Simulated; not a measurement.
# YPd2Sn, PBE0: a self-consistent calculation at fixed positions

Program: an electronic-structure code (development build), plane waves with its own PAW datasets. The cell matches entry 1523933 of the Crystallography Open Database, at 1.008 times its volume per atom.

## Input

Lengths are in Å, energies in eV and positions fractional. Keys for the starting density, mixing and convergence are left out.

```yaml
crystal:
  lattice:
    - [0.0, 3.368911, 3.368911]
    - [3.368911, 0.0, 3.368911]
    - [3.368911, 3.368911, 0.0]
  atoms:
    - { symbol: "Y", position: [0.5, 0.5, 0.5] }
    - { symbol: Pd, position: [0.25, 0.25, 0.25] }
    - { symbol: Pd, position: [0.75, 0.75, 0.75] }
    - { symbol: Sn, position: [0.0, 0.0, 0.0] }
kpoints:
  mp_grid: { grid: [3, 3, 3], shift: [0, 0, 0] }
magnetization:
  spin_polarized: false
scf:
  occupations: { method: gaussian, width: 0.011 }
hamiltonian:
  pseudopotentials: { kind: paw }
  xc: pbe0
basis:
  ecutwfc: 420
```

## Result

The hybrid ran on the mesh above. Its free energy and density were then corrected to a 5×5×5 mesh, by adding the change that a PBE run showed between the two meshes.

- Free energy: -23831.8945 eV per cell, -5957.9736 eV per atom (its zero depends on the PAW datasets)
- Valence electrons: 61
- k-points at the start of the run: 4
- Spin: not polarised

Electrons near each atom are the smooth valence density's integral over a sphere (radii in Å: Y 1.40, Pd 1.40, Sn 1.40). The spheres may overlap, only waves up to 11 Å⁻¹ are summed, and the values aren't ionic charges.

| Atom | Electrons |
|---|---|
| Y 1 | 8.89 |
| Pd 2 | 17.40 |
| Pd 3 | 17.40 |
| Sn 4 | 12.28 |

Long-wave Fourier components of the smooth valence density, as its integral over the cell times exp(-iG·r), in electrons:

| h k l | d, Å | Re | Im |
|---|---|---|---|
| 0 1 0 | 3.890 | 3.13 | 0.00 |
| 1 0 0 | 3.890 | 3.13 | 0.00 |
| 0 0 1 | 3.890 | 3.13 | 0.00 |
| 1 1 1 | 3.890 | 3.13 | 0.00 |
| 0 1 1 | 3.369 | -10.6 | 0.00 |
| 1 0 1 | 3.369 | -10.6 | 0.00 |
| 1 1 0 | 3.369 | -10.6 | 0.00 |
| 1 -1 0 | 2.382 | 29.0 | 0.00 |
| 0 1 -1 | 2.382 | 29.0 | 0.00 |
| 1 0 -1 | 2.382 | 29.0 | 0.00 |
| 1 2 1 | 2.382 | 29.0 | 0.00 |
| 2 1 1 | 2.382 | 29.0 | 0.00 |
| 1 1 2 | 2.382 | 29.0 | 0.00 |
| 0 2 1 | 2.031 | 2.40 | 0.00 |

This state isn't known to be the ground state.
